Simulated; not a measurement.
# Hg2Ag4I4Ta2, PBE: a self-consistent calculation at fixed positions

Program: an electronic-structure code (development build), plane waves with its own PAW datasets. The cell is a known structure type with other elements put in, at an estimated volume. It was generated, and needn't be a real material.

## Input

Lengths are in Å, energies in eV and positions fractional. Keys for the starting density, mixing and convergence are left out.

```yaml
crystal:
  lattice:
    - [0.0, 7.457782, 0.0]
    - [6.910687, -3.728891, 0.0]
    - [0.0, 0.0, -7.091528]
  atoms:
    - { symbol: Hg, position: [0.016, 0.0, 0.082] }
    - { symbol: Hg, position: [0.984, 0.0, 0.582] }
    - { symbol: Ag, position: [0.4968, 0.6722, 0.2339] }
    - { symbol: Ag, position: [0.5032, 0.3278, 0.7339] }
    - { symbol: Ag, position: [0.8246, 0.3278, 0.2339] }
    - { symbol: Ag, position: [0.1754, 0.6722, 0.7339] }
    - { symbol: I, position: [0.4365, 0.3048, 0.323] }
    - { symbol: I, position: [0.5635, 0.6952, 0.823] }
    - { symbol: I, position: [0.1317, 0.6952, 0.323] }
    - { symbol: I, position: [0.8683, 0.3048, 0.823] }
    - { symbol: Ta, position: [0.774, 0.0, 0.33] }
    - { symbol: Ta, position: [0.226, 0.0, 0.83] }
kpoints:
  mp_grid: { grid: [3, 3, 3], shift: [0.0, 0.0, 0.5] }
magnetization:
  spin_polarized: false
scf:
  occupations: { method: fermi_dirac }
  lower_state_search: "off"
hamiltonian:
  pseudopotentials: { kind: paw }
  xc: pbe
basis:
  ecutwfc: 420
```

## Result

- Free energy: -107893.6546 eV per cell, -8991.1379 eV per atom (its zero depends on the PAW datasets)
- Energy extrapolated to zero smearing: -107893.4225 eV per cell
- Valence electrons: 210
- k-points at the start of the run: 8
- Spin: not polarised

Electrons near each atom are the smooth valence density's integral over a sphere (radii in Å: Hg 1.40, Ag 1.40, I 1.40, Ta 1.40). The spheres may overlap, only waves up to 11 Å⁻¹ are summed, and the values aren't ionic charges.

| Atom | Electrons |
|---|---|
| Hg 1 | 18.95 |
| Hg 2 | 18.95 |
| Ag 3 | 18.11 |
| Ag 4 | 18.11 |
| Ag 5 | 18.11 |
| Ag 6 | 18.11 |
| I 7 | 15.06 |
| I 8 | 15.06 |
| I 9 | 15.06 |
| I 10 | 15.06 |
| Ta 11 | 11.40 |
| Ta 12 | 11.40 |

Long-wave Fourier components of the smooth valence density, as its integral over the cell times exp(-iG·r), in electrons:

| h k l | d, Å | Re | Im |
|---|---|---|---|
| 0 1 0 | 6.911 | 5.41 | 0.00 |
| 1 0 0 | 6.563 | 12.9 | 0.00 |
| 1 -1 0 | 6.563 | 12.9 | 0.00 |
| 1 0 1 | 4.817 | 15.5 | 4.32 |
| 1 0 -1 | 4.817 | -15.5 | 4.32 |
| 1 -1 1 | 4.817 | 15.5 | 4.32 |
| 1 -1 -1 | 4.817 | -15.5 | 4.32 |
| 1 1 0 | 3.920 | 73.8 | 0.00 |
| 1 -2 0 | 3.920 | 73.8 | 0.00 |
| 2 -1 0 | 3.729 | -55.1 | 0.00 |
| 0 0 2 | 3.546 | -76.7 | 14.2 |
| 0 2 0 | 3.455 | -23.2 | 0.00 |
| 1 1 1 | 3.430 | 3.22 | -32.9 |
| 1 1 -1 | 3.430 | -3.22 | -32.9 |

This state isn't known to be the ground state.
